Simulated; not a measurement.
# Na2Lu2Cd2Te6, r2SCAN: a self-consistent calculation at fixed positions

Program: an electronic-structure code (development build), plane waves with its own PAW datasets. The cell is a known structure type with other elements put in, at an estimated volume. It was generated, and needn't be a real material.

## Input

Lengths are in Å, energies in eV and positions fractional. Keys for the starting density, mixing and convergence are left out.

```yaml
crystal:
  lattice:
    - [4.188838, 0.0, 0.0]
    - [2.094419, -7.937018, 0.0]
    - [0.0, 0.0, -11.001826]
  atoms:
    - { symbol: Na, position: [0.74838, 0.50324, 0.25] }
    - { symbol: Na, position: [0.25162, 0.49676, 0.75] }
    - { symbol: Lu, position: [0.0, 0.0, 0.5] }
    - { symbol: Lu, position: [0.0, 0.0, 0.0] }
    - { symbol: Cd, position: [0.45883, 0.08234, 0.25] }
    - { symbol: Cd, position: [0.54117, 0.91766, 0.75] }
    - { symbol: Te, position: [0.37814, 0.24372, 0.4571] }
    - { symbol: Te, position: [0.62186, 0.75628, 0.9571] }
    - { symbol: Te, position: [0.62186, 0.75628, 0.5429] }
    - { symbol: Te, position: [0.37814, 0.24372, 0.0429] }
    - { symbol: Te, position: [0.0632, 0.8736, 0.25] }
    - { symbol: Te, position: [0.9368, 0.1264, 0.75] }
kpoints:
  mp_grid: { grid: [5, 3, 2], shift: [0.5, 0.5, 0.5] }
magnetization:
  spin_polarized: false
scf:
  occupations: { method: fermi_dirac }
  lower_state_search: "off"
hamiltonian:
  pseudopotentials: { kind: paw }
  xc: r2scan
basis:
  ecutwfc: 500
```

## Result

- Free energy: -90981.1203 eV per cell, -7581.7600 eV per atom (its zero depends on the PAW datasets)
- Energy extrapolated to zero smearing: -90981.1203 eV per cell
- Valence electrons: 204
- k-points at the start of the run: 8
- Spin: not polarised

Electrons near each atom are the smooth valence density's integral over a sphere (radii in Å: Na 1.40, Lu 1.40, Cd 1.40, Te 1.40). The spheres may overlap, only waves up to 11 Å⁻¹ are summed, and the values aren't ionic charges.

| Atom | Electrons |
|---|---|
| Na 1 | 8.07 |
| Na 2 | 8.07 |
| Lu 3 | 22.96 |
| Lu 4 | 22.96 |
| Cd 5 | 19.02 |
| Cd 6 | 19.02 |
| Te 7 | 14.32 |
| Te 8 | 14.32 |
| Te 9 | 14.32 |
| Te 10 | 14.32 |
| Te 11 | 14.36 |
| Te 12 | 14.36 |

Long-wave Fourier components of the smooth valence density, as its integral over the cell times exp(-iG·r), in electrons:

| h k l | d, Å | Re | Im |
|---|---|---|---|
| 0 1 0 | 7.937 | 85.2 | 0.00 |
| 0 1 1 | 6.437 | -12.5 | 0.00 |
| 0 1 -1 | 6.437 | 12.5 | 0.00 |
| 0 0 2 | 5.501 | 12.5 | 0.00 |
| 0 1 2 | 4.521 | 11.8 | 0.00 |
| 0 1 -2 | 4.521 | 11.8 | 0.00 |
| 1 0 0 | 4.050 | -3.29 | 0.00 |
| 1 1 0 | 4.050 | -3.29 | 0.00 |
| 0 2 0 | 3.969 | 23.0 | 0.00 |
| 1 0 1 | 3.801 | -10.7 | 0.00 |
| 1 0 -1 | 3.801 | 10.7 | 0.00 |
| 1 1 1 | 3.801 | 10.7 | 0.00 |
| 1 1 -1 | 3.801 | -10.7 | 0.00 |
| 0 2 1 | 3.733 | -5.30 | 0.00 |

This state isn't known to be the ground state.
